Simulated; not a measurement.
# V2Cl2O2, r2SCAN +U: a self-consistent calculation at fixed positions

Program: an electronic-structure code (development build), plane waves with its own PAW datasets. The cell is strained, with displaced atoms. It was generated, and needn't be a real material.

## Input

Lengths are in Å, energies in eV and positions fractional. Keys for the starting density, mixing and convergence are left out.

```yaml
crystal:
  lattice:
    - [3.675407, -0.001453, 0.058351]
    - [-0.001269, 3.197307, 0.034251]
    - [0.122104, 0.082098, 7.704879]
  atoms:
    - { symbol: V, position: [0.983485, 0.480447, 0.132342] }
    - { symbol: V, position: [0.509574, 0.007386, 0.888781] }
    - { symbol: Cl, position: [0.988963, 0.036067, 0.318415] }
    - { symbol: Cl, position: [0.492433, 0.520855, 0.676433] }
    - { symbol: O, position: [0.986316, 0.949317, 0.959683] }
    - { symbol: O, position: [0.501018, 0.498406, 0.028611] }
kpoints:
  mp_grid: { grid: [5, 6, 3], shift: [0.0, 0.5, 0.5] }
magnetization:
  spin_polarized: true
scf:
  occupations: { method: fermi_dirac }
hamiltonian:
  pseudopotentials: { kind: paw }
  xc: r2scan
  hubbard:
    projectors: all-electron-ortho-atomic
    sites: [{ species: V, l: d, u_eff: 6.49 }]
basis:
  ecutwfc: 500
```

## Result

- Free energy: -9137.5899 eV per cell, -1522.9317 eV per atom (its zero depends on the PAW datasets)
- Energy extrapolated to zero smearing: -9137.5899 eV per cell
- Valence electrons: 52
- k-points at the start of the run: 45
- Spin: collinear
- Total spin moment of the cell: about 4.0 μB

Electrons near each atom are the smooth valence density's integral over a sphere (radii in Å: V 1.40, Cl 1.28, O 0.95). The spheres may overlap, only waves up to 11 Å⁻¹ are summed, and the values aren't ionic charges. The spin moments are the program's own, from other spheres that don't overlap.

| Atom | Electrons | Spin moment, μB |
|---|---|---|
| V 1 | 12.94 | 1.57 |
| V 2 | 13.11 | 1.48 |
| Cl 3 | 6.57 | 0.00 |
| Cl 4 | 6.41 | 0.00 |
| O 5 | 5.93 | -0.01 |
| O 6 | 5.95 | -0.02 |

Long-wave Fourier components of the smooth valence density, as its integral over the cell times exp(-iG·r), in electrons:

| h k l | d, Å | Re | Im |
|---|---|---|---|
| 0 0 1 | 7.701 | 22.9 | -0.72 |
| 0 0 2 | 3.850 | 4.27 | 0.31 |
| 1 0 0 | 3.674 | -0.03 | 2.08 |
| 1 0 1 | 3.358 | -0.10 | -16.0 |
| 1 0 -1 | 3.276 | -1.41 | 18.5 |
| 0 1 0 | 3.197 | -0.27 | -0.40 |
| 0 1 1 | 2.975 | -1.40 | 7.26 |
| 0 1 -1 | 2.930 | 2.63 | -6.28 |
| 1 0 2 | 2.701 | -2.57 | -6.66 |
| 1 0 -2 | 2.617 | -2.34 | 7.24 |
| 0 0 3 | 2.567 | 2.20 | 2.93 |
| 0 1 2 | 2.486 | 0.89 | 22.3 |
| 0 1 -2 | 2.434 | 1.79 | -19.4 |
| 1 -1 0 | 2.413 | -1.58 | 0.43 |

This state isn't known to be the ground state.
